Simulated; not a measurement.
# S8Y4K2Cu2, PBE: a self-consistent calculation at fixed positions

Program: an electronic-structure code (development build), plane waves with its own PAW datasets. The cell is a slab in vacuum. It was generated, and needn't be a real material.

## Input

Lengths are in Å, energies in eV and positions fractional. Keys for the starting density, mixing and convergence are left out.

```yaml
crystal:
  lattice:
    - [9.002529, 0.0, 0.0]
    - [2.660218, -14.148037, 0.0]
    - [0.0, 0.0, 19.98946339]
  atoms:
    - { symbol: S, position: [0.28666, 0.361994, 0.52807223] }
    - { symbol: S, position: [0.315129, 0.853715, 0.53806062] }
    - { symbol: S, position: [0.394066, 0.589526, 0.49900558] }
    - { symbol: S, position: [0.360854, 0.091998, 0.48634272] }
    - { symbol: "Y", position: [0.003241, 0.892625, 0.56150899] }
    - { symbol: "Y", position: [0.557207, 0.411308, 0.51788982] }
    - { symbol: "Y", position: [0.657304, 0.055726, 0.46466671] }
    - { symbol: "Y", position: [0.110548, 0.538788, 0.50732875] }
    - { symbol: S, position: [0.97741, 0.995713, 0.43849101] }
    - { symbol: S, position: [0.835936, 0.477399, 0.51263716] }
    - { symbol: K, position: [0.633422, 0.728073, 0.5012261] }
    - { symbol: K, position: [0.038567, 0.220941, 0.52413654] }
    - { symbol: S, position: [0.986149, 0.7274, 0.50350817] }
    - { symbol: S, position: [0.691291, 0.221193, 0.51948046] }
    - { symbol: Cu, position: [0.23052, 0.737612, 0.4733975] }
    - { symbol: Cu, position: [0.436121, 0.211463, 0.55068872] }
kpoints:
  mp_grid: { grid: [2, 2, 1], shift: [0.5, 0.0, 0.0] }
magnetization:
  spin_polarized: false
scf:
  occupations: { method: fermi_dirac }
hamiltonian:
  pseudopotentials: { kind: paw }
  xc: pbe
basis:
  ecutwfc: 420
efield:
  axis: 3
  dipole_correction: true
```

## Result

- Free energy: -38950.1129 eV per cell, -2434.3821 eV per atom (its zero depends on the PAW datasets)
- Energy extrapolated to zero smearing: -38950.0365 eV per cell
- Valence electrons: 148
- k-points at the start of the run: 2
- Spin: not polarised

Electrons near each atom are the smooth valence density's integral over a sphere (radii in Å: S 1.32, Y 1.40, K 1.40, Cu 1.40). The spheres may overlap, only waves up to 11 Å⁻¹ are summed, and the values aren't ionic charges.

| Atom | Electrons |
|---|---|
| S 1 | 5.33 |
| S 2 | 5.17 |
| S 3 | 5.31 |
| S 4 | 5.22 |
| Y 5 | 8.76 |
| Y 6 | 8.71 |
| Y 7 | 8.73 |
| Y 8 | 8.69 |
| S 9 | 5.11 |
| S 10 | 5.22 |
| K 11 | 7.81 |
| K 12 | 7.80 |
| S 13 | 5.35 |
| S 14 | 5.32 |
| Cu 15 | 18.43 |
| Cu 16 | 18.41 |

Long-wave Fourier components of the smooth valence density, as its integral over the cell times exp(-iG·r), in electrons:

| h k l | d, Å | Re | Im |
|---|---|---|---|
| 0 0 1 | 19.989 | -143 | 8.42 |
| 0 1 0 | 14.148 | 2.39 | -0.08 |
| 0 1 1 | 11.548 | 6.45 | -1.88 |
| 0 1 -1 | 11.548 | -8.38 | 1.26 |
| 0 0 2 | 9.995 | 127 | -15.4 |
| 1 0 0 | 8.848 | -8.98 | -23.5 |
| 1 1 0 | 8.215 | 16.7 | 30.8 |
| 0 1 2 | 8.163 | -17.2 | 4.41 |
| 0 1 -2 | 8.163 | 11.5 | -1.49 |
| 1 0 1 | 8.090 | 11.3 | 19.6 |
| 1 0 -1 | 8.090 | 6.81 | 25.9 |
| 1 1 1 | 7.598 | -18.7 | -33.0 |
| 1 1 -1 | 7.598 | -13.0 | -25.3 |
| 0 2 0 | 7.074 | -24.9 | -10.1 |

This state isn't known to be the ground state.
